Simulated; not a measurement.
# Sm2Cl4, r2SCAN with spin-orbit coupling: a self-consistent calculation at fixed positions

Program: an electronic-structure code (development build), plane waves with its own PAW datasets. The cell is a known structure type with other elements put in, at an estimated volume. It was generated, and needn't be a real material.

## Input

Lengths are in Å, energies in eV and positions fractional. Keys for the starting density, mixing and convergence are left out.

```yaml
crystal:
  lattice:
    - [3.316141, 3.316141, 6.632282]
    - [-3.316141, 3.316141, 0.0]
    - [3.316141, 3.316141, 0.0]
  atoms:
    - { symbol: Sm, position: [0.0, 0.0, 0.0], spin: 5, spin_axis: [0.70711, 0.70711, 0.0] }
    - { symbol: Sm, position: [0.5, 0.5, 0.0], spin: 5, spin_axis: [0.70711, 0.70711, 0.0] }
    - { symbol: Cl, position: [0.25, 0.0, 0.25] }
    - { symbol: Cl, position: [0.75, 0.5, 0.25] }
    - { symbol: Cl, position: [0.25, 0.5, 0.75] }
    - { symbol: Cl, position: [0.75, 0.0, 0.75] }
kpoints:
  mp_grid: { grid: [3, 4, 5], shift: [0.5, 0.0, 0.5] }
magnetization:
  noncollinear: true
  spin_orbit: true
scf:
  occupations: { method: gaussian, width: 0.0564 }
hamiltonian:
  pseudopotentials: { kind: paw_fr }
  xc: r2scan
basis:
  ecutwfc: 500
```

## Result

- Free energy: -20830.1990 eV per cell, -3471.6998 eV per atom (its zero depends on the PAW datasets)
- Energy extrapolated to zero smearing: -20830.1989 eV per cell
- Valence electrons: 60
- k-points at the start of the run: 24
- Spin: spinor wavefunctions
- Total spin moment of the cell: about (8.5, 8.5, 0.0) μB

Electrons near each atom are the smooth valence density's integral over a sphere (radii in Å: Sm 1.40, Cl 1.28). The spheres may overlap, only waves up to 11 Å⁻¹ are summed, and the values aren't ionic charges. The spin moments are the program's own, under a smooth weight round each atom that overlaps its neighbours', so an atom can show some of a neighbour's spin and they needn't add up to the total.

| Atom | Electrons | Spin moment (x, y, z), μB |
|---|---|---|
| Sm 1 | 13.81 | 3.90, 3.90, 0.00 |
| Sm 2 | 13.81 | 3.90, 3.90, 0.00 |
| Cl 3 | 6.34 | 0.00, 0.00, 0.00 |
| Cl 4 | 6.34 | 0.00, 0.00, 0.00 |
| Cl 5 | 6.34 | 0.00, 0.00, 0.00 |
| Cl 6 | 6.34 | 0.00, 0.00, 0.00 |

Long-wave Fourier components of the smooth valence density, as the integral over the cell of the density times exp(-iG·r), in electrons:

| h k l | d, Å | Re | Im |
|---|---|---|---|
| 2 0 1 | 3.829 | 21.4 | 0.00 |
| 0 0 1 | 3.829 | 21.4 | 0.00 |
| 1 1 0 | 3.829 | 21.4 | 0.00 |
| 1 -1 0 | 3.829 | 21.4 | 0.00 |
| 1 1 1 | 3.316 | 3.13 | 0.00 |
| 1 -1 1 | 3.316 | 3.13 | 0.00 |
| 2 0 0 | 3.316 | 3.13 | 0.00 |
| 0 2 0 | 2.345 | 22.5 | 0.00 |
| 1 1 -1 | 2.345 | 22.5 | 0.00 |
| 1 -1 -1 | 2.345 | 22.5 | 0.00 |
| 2 0 2 | 2.345 | 22.5 | 0.00 |
| 3 1 1 | 2.345 | 22.5 | 0.00 |
| 3 -1 1 | 2.345 | 22.5 | 0.00 |
| 3 1 2 | 2.000 | 10.6 | 0.00 |

This state isn't known to be the ground state. An open f shell has many self-consistent states, and a run often ends in a higher one.
